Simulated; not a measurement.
# YbRh2Ge2, LDA +U with spin-orbit coupling: a self-consistent calculation at fixed positions

Program: an electronic-structure code (development build), plane waves with its own PAW datasets. The cell is a known structure type with other elements put in, then strained and with its atoms displaced. It was generated, and needn't be a real material.

## Input

Lengths are in Å, energies in eV and positions fractional. Keys for the starting density, mixing and convergence are left out.

```yaml
crystal:
  lattice:
    - [-0.026453, 4.045572, 0.031719]
    - [4.089266, -0.026453, -0.046562]
    - [2.089445, 1.970022, -5.295844]
  atoms:
    - { symbol: Yb, position: [0.973379, 0.004057, 0.014948] }
    - { symbol: Rh, position: [0.741843, 0.208339, 0.505934] }
    - { symbol: Rh, position: [0.26834, 0.798972, 0.469954] }
    - { symbol: Ge, position: [0.3776, 0.371834, 0.250869] }
    - { symbol: Ge, position: [0.630083, 0.617662, 0.741098] }
kpoints:
  mp_grid: { grid: [5, 5, 4], shift: [0.0, 0.5, 0.5] }
magnetization:
  noncollinear: true
  spin_orbit: true
scf:
  occupations: { method: fermi_dirac }
hamiltonian:
  pseudopotentials: { kind: paw_fr }
  xc: lda
  hubbard:
    projectors: all-electron-ortho-atomic
    sites: [{ species: Yb, l: f, u_eff: 7.08 }]
basis:
  ecutwfc: 420
```

## Result

- Free energy: -34571.2475 eV per cell, -6914.2495 eV per atom (its zero depends on the PAW datasets)
- Energy extrapolated to zero smearing: -34571.2124 eV per cell
- Valence electrons: 86
- k-points at the start of the run: 50
- Spin: spinor wavefunctions, with every site's spin moment under 0.01 μB

Electrons near each atom are the smooth valence density's integral over a sphere (radii in Å: Yb 1.40, Rh 1.40, Ge 1.40). The spheres may overlap, only waves up to 11 Å⁻¹ are summed, and the values aren't ionic charges.

| Atom | Electrons |
|---|---|
| Yb 1 | 22.19 |
| Rh 2 | 16.57 |
| Rh 3 | 16.62 |
| Ge 4 | 13.61 |
| Ge 5 | 13.42 |

Eigenvalues of the Hubbard occupation matrices (spin and orbital together):

- Yb 1 4f: 0.99 0.99 0.99 0.99 0.99 0.99 0.99 0.99 1.00 1.00 1.00 1.00 1.00 1.00

Long-wave Fourier components of the smooth valence density, as its integral over the cell times exp(-iG·r), in electrons:

| h k l | d, Å | Re | Im |
|---|---|---|---|
| 0 0 1 | 5.287 | -8.84 | -4.17 |
| 0 1 1 | 3.842 | -0.51 | -3.33 |
| 1 0 0 | 3.797 | 0.96 | 3.55 |
| 0 1 0 | 3.785 | 10.2 | -1.16 |
| 1 0 1 | 3.759 | 2.75 | 1.32 |
| 1 -1 0 | 2.894 | 14.5 | 2.20 |
| 1 1 1 | 2.857 | 15.0 | 1.00 |
| 0 1 2 | 2.699 | 30.0 | -1.98 |
| 1 0 -1 | 2.677 | 31.8 | 2.92 |
| 0 0 2 | 2.643 | 15.2 | -0.95 |
| 0 1 -1 | 2.641 | 20.7 | 1.88 |
| 1 0 2 | 2.638 | 31.2 | 0.36 |
| 1 -1 -1 | 2.567 | 31.7 | 2.74 |
| 1 1 2 | 2.519 | 31.4 | 0.98 |

This state isn't known to be the ground state.
